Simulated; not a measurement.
# Al2CeSe4, r2SCAN: a self-consistent calculation at fixed positions

Program: an electronic-structure code (development build), plane waves with its own PAW datasets. The cell is a known structure type with other elements put in, then strained and with its atoms displaced. It was generated, and needn't be a real material.

## Input

Lengths are in Å, energies in eV and positions fractional. Keys for the starting density, mixing and convergence are left out.

```yaml
crystal:
  lattice:
    - [0.126605, 5.748298, -0.073376]
    - [5.667096, 0.126605, 0.00565]
    - [2.891534, 3.006483, -5.328519]
  atoms:
    - { symbol: Al, position: [0.714777, 0.243749, 0.519233] }
    - { symbol: Ce, position: [0.996351, 0.002491, 0.998839] }
    - { symbol: Se, position: [0.404317, 0.386356, 0.724588] }
    - { symbol: Se, position: [0.58186, 0.135827, 0.263134] }
    - { symbol: Se, position: [0.856356, 0.876274, 0.735334] }
    - { symbol: Se, position: [0.132136, 0.586443, 0.286612] }
    - { symbol: Al, position: [0.491506, 0.519406, 0.991277] }
kpoints:
  mp_grid: { grid: [4, 4, 4], shift: [0.5, 0.0, 0.5] }
magnetization:
  spin_polarized: true
scf:
  occupations: { method: fermi_dirac, width: 0.0577 }
hamiltonian:
  pseudopotentials: { kind: paw }
  xc: r2scan
basis:
  ecutwfc: 500
```

## Result

- Free energy: -29588.3375 eV per cell, -4226.9054 eV per atom (its zero depends on the PAW datasets)
- Energy extrapolated to zero smearing: -29588.3091 eV per cell
- Valence electrons: 82
- k-points at the start of the run: 32
- Spin: collinear
- Total spin moment of the cell: about 1.6 μB

Electrons near each atom are the smooth valence density's integral over a sphere (radii in Å: Al 1.40, Ce 1.40, Se 1.40). The spheres may overlap, only waves up to 11 Å⁻¹ are summed, and the values aren't ionic charges. The spin moments are the program's own, from other spheres that don't overlap.

| Atom | Electrons | Spin moment, μB |
|---|---|---|
| Al 1 | 2.58 | 0.01 |
| Ce 2 | 9.70 | 1.06 |
| Se 3 | 15.49 | 0.00 |
| Se 4 | 15.33 | 0.00 |
| Se 5 | 15.37 | 0.00 |
| Se 6 | 15.31 | 0.00 |
| Al 7 | 2.37 | 0.02 |

Long-wave Fourier components of the smooth valence density, as its integral over the cell times exp(-iG·r), in electrons:

| h k l | d, Å | Re | Im |
|---|---|---|---|
| 0 0 1 | 5.293 | 0.63 | 0.53 |
| 1 0 1 | 5.103 | 0.49 | 0.73 |
| 0 1 0 | 4.999 | 3.41 | -4.07 |
| 1 0 0 | 4.994 | 0.73 | 1.20 |
| 0 1 1 | 4.987 | 5.35 | 3.33 |
| 1 1 1 | 4.125 | 7.21 | -0.31 |
| 1 -1 0 | 3.946 | 7.67 | -0.24 |
| 1 1 2 | 3.280 | 8.21 | -45.3 |
| 1 1 0 | 3.228 | 3.51 | 45.2 |
| 1 -1 1 | 3.194 | 6.02 | 43.9 |
| 1 -1 -1 | 3.134 | 7.25 | -43.3 |
| 1 0 2 | 3.042 | 11.5 | 3.22 |
| 0 1 -1 | 2.999 | 9.61 | -1.42 |
| 0 1 2 | 2.991 | 3.60 | 0.26 |

This state isn't known to be the ground state. An open f shell has many self-consistent states, and a run often ends in a higher one.
